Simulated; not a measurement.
# Zn2Fe4O8, PBE +U: a self-consistent calculation at fixed positions

Program: an electronic-structure code (development build), plane waves with its own PAW datasets. The cell is strained, with displaced atoms. It was generated, and needn't be a real material.

## Input

Lengths are in Å, energies in eV and positions fractional. Keys for the starting density, mixing and convergence are left out.

```yaml
crystal:
  lattice:
    - [0.005891, 4.197745, 4.217531]
    - [4.192837, 0.017044, 4.206379]
    - [4.205201, 4.198957, 0.00468]
  atoms:
    - { symbol: Zn, position: [0.983684, 0.013645, 0.006267] }
    - { symbol: Zn, position: [0.273461, 0.295681, 0.247153] }
    - { symbol: Fe, position: [0.617331, 0.641843, 0.607783] }
    - { symbol: Fe, position: [0.135654, 0.583699, 0.651241] }
    - { symbol: Fe, position: [0.635943, 0.617576, 0.125038] }
    - { symbol: Fe, position: [0.663714, 0.077889, 0.618794] }
    - { symbol: O, position: [0.371792, 0.391847, 0.380191] }
    - { symbol: O, position: [0.407805, 0.88092, 0.86249] }
    - { symbol: O, position: [0.376129, 0.409295, 0.849765] }
    - { symbol: O, position: [0.867326, 0.392941, 0.862185] }
    - { symbol: O, position: [0.887606, 0.352999, 0.372024] }
    - { symbol: O, position: [0.873694, 0.886884, 0.81166] }
    - { symbol: O, position: [0.431234, 0.86367, 0.341264] }
    - { symbol: O, position: [0.839424, 0.901246, 0.36653] }
kpoints:
  mp_grid: { grid: [4, 4, 4], shift: [0.5, 0.0, 0.0] }
magnetization:
  spin_polarized: true
scf:
  occupations: { method: fermi_dirac }
hamiltonian:
  pseudopotentials: { kind: paw }
  xc: pbe
  hubbard:
    projectors: all-electron-ortho-atomic
    sites: [{ species: Fe, l: d, u_eff: 5.53 }]
basis:
  ecutwfc: 420
```

## Result

- Free energy: -29085.3603 eV per cell, -2077.5257 eV per atom (its zero depends on the PAW datasets)
- Energy extrapolated to zero smearing: -29085.3603 eV per cell
- Valence electrons: 136
- k-points at the start of the run: 32
- Spin: collinear
- Total spin moment of the cell: about 0.0 μB

Electrons near each atom are the smooth valence density's integral over a sphere (radii in Å: Zn 1.40, Fe 1.40, O 0.95). The spheres may overlap, only waves up to 11 Å⁻¹ are summed, and the values aren't ionic charges. The spin moments are the program's own, from other spheres that don't overlap.

| Atom | Electrons | Spin moment, μB |
|---|---|---|
| Zn 1 | 12.21 | 0.01 |
| Zn 2 | 12.82 | -0.02 |
| Fe 3 | 15.73 | 3.83 |
| Fe 4 | 15.88 | -3.76 |
| Fe 5 | 15.64 | -3.87 |
| Fe 6 | 16.65 | 3.55 |
| O 7 | 5.92 | -0.13 |
| O 8 | 5.74 | 0.12 |
| O 9 | 5.75 | -0.02 |
| O 10 | 5.79 | -0.13 |
| O 11 | 5.69 | 0.05 |
| O 12 | 5.85 | -0.01 |
| O 13 | 5.71 | -0.04 |
| O 14 | 5.84 | 0.17 |

Long-wave Fourier components of the smooth valence density, as the integral over the cell of the density times exp(-iG·r), in electrons:

| h k l | d, Å | Re | Im |
|---|---|---|---|
| 1 1 1 | 4.859 | -5.94 | -12.2 |
| 0 0 1 | 4.851 | -10.5 | 9.97 |
| 1 0 0 | 4.849 | -11.0 | 14.7 |
| 0 1 0 | 4.832 | -11.2 | 9.87 |
| 1 1 0 | 4.210 | -4.41 | 4.18 |
| 0 1 1 | 4.196 | -4.90 | 0.56 |
| 1 0 1 | 4.190 | 2.59 | 1.62 |
| 2 1 1 | 2.975 | 15.2 | -6.96 |
| 1 0 -1 | 2.974 | 15.4 | -6.62 |
| 1 1 2 | 2.971 | 17.1 | -7.72 |
| 1 2 1 | 2.970 | 14.9 | -7.63 |
| 0 1 -1 | 2.964 | 15.4 | -2.26 |
| 1 -1 0 | 2.958 | 18.5 | 18.8 |
| 2 1 0 | 2.539 | 26.8 | 23.5 |

This state isn't known to be the ground state.
